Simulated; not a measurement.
# Cs2InIrF6, r2SCAN: a self-consistent calculation at fixed positions

Program: an electronic-structure code (development build), plane waves with its own PAW datasets. The cell is a known structure type with other elements put in, at an estimated volume. It was generated, and needn't be a real material.

## Input

Lengths are in Å, energies in eV and positions fractional. Keys for the starting density, mixing and convergence are left out.

```yaml
crystal:
  lattice:
    - [0.0, 4.3926793, 4.3926793]
    - [4.3926793, 0.0, 4.3926793]
    - [4.3926793, 4.3926793, 0.0]
  atoms:
    - { symbol: Cs, position: [0.25, 0.25, 0.25] }
    - { symbol: Cs, position: [0.75, 0.75, 0.75] }
    - { symbol: In, position: [0.0, 0.0, 0.0] }
    - { symbol: Ir, position: [0.5, 0.5, 0.5] }
    - { symbol: F, position: [0.771, 0.229, 0.229] }
    - { symbol: F, position: [0.229, 0.771, 0.229] }
    - { symbol: F, position: [0.229, 0.771, 0.771] }
    - { symbol: F, position: [0.771, 0.229, 0.771] }
    - { symbol: F, position: [0.229, 0.229, 0.771] }
    - { symbol: F, position: [0.771, 0.771, 0.229] }
kpoints:
  mp_grid: { grid: [4, 4, 4], shift: [0.0, 0.0, 0.0] }
magnetization:
  spin_polarized: false
scf:
  occupations: { method: cold, width: 0.015 }
  lower_state_search: "off"
hamiltonian:
  pseudopotentials: { kind: paw }
  xc: r2scan
basis:
  ecutwfc: 500
```

## Result

- Free energy: -33793.7834 eV per cell, -3379.3783 eV per atom (its zero depends on the PAW datasets)
- Energy extrapolated to zero smearing: -33793.7829 eV per cell
- Valence electrons: 90
- k-points at the start of the run: 8
- Spin: not polarised

Electrons near each atom are the smooth valence density's integral over a sphere (radii in Å: Cs 1.40, In 1.40, Ir 1.40, F 0.96). The spheres may overlap, only waves up to 11 Å⁻¹ are summed, and the values aren't ionic charges.

| Atom | Electrons |
|---|---|
| Cs 1 | 6.71 |
| Cs 2 | 6.71 |
| In 3 | 12.08 |
| Ir 4 | 15.49 |
| F 5 | 6.75 |
| F 6 | 6.75 |
| F 7 | 6.75 |
| F 8 | 6.75 |
| F 9 | 6.75 |
| F 10 | 6.75 |

Long-wave Fourier components of the smooth valence density, as its integral over the cell times exp(-iG·r), in electrons:

| h k l | d, Å | Re | Im |
|---|---|---|---|
| 0 0 1 | 5.072 | 1.47 | 0.00 |
| 0 1 0 | 5.072 | 1.47 | 0.00 |
| 1 0 0 | 5.072 | 1.47 | 0.00 |
| 1 1 1 | 5.072 | 1.47 | 0.00 |
| 0 1 1 | 4.393 | 25.3 | 0.00 |
| 1 0 1 | 4.393 | 25.3 | 0.00 |
| 1 1 0 | 4.393 | 25.3 | 0.00 |
| 0 1 -1 | 3.106 | 14.0 | 0.00 |
| 1 0 -1 | 3.106 | 14.0 | 0.00 |
| 1 1 2 | 3.106 | 14.0 | 0.00 |
| 1 -1 0 | 3.106 | 14.0 | 0.00 |
| 1 2 1 | 3.106 | 14.0 | 0.00 |
| 2 1 1 | 3.106 | 14.0 | 0.00 |
| 0 1 2 | 2.649 | -3.32 | 0.00 |

This state isn't known to be the ground state.
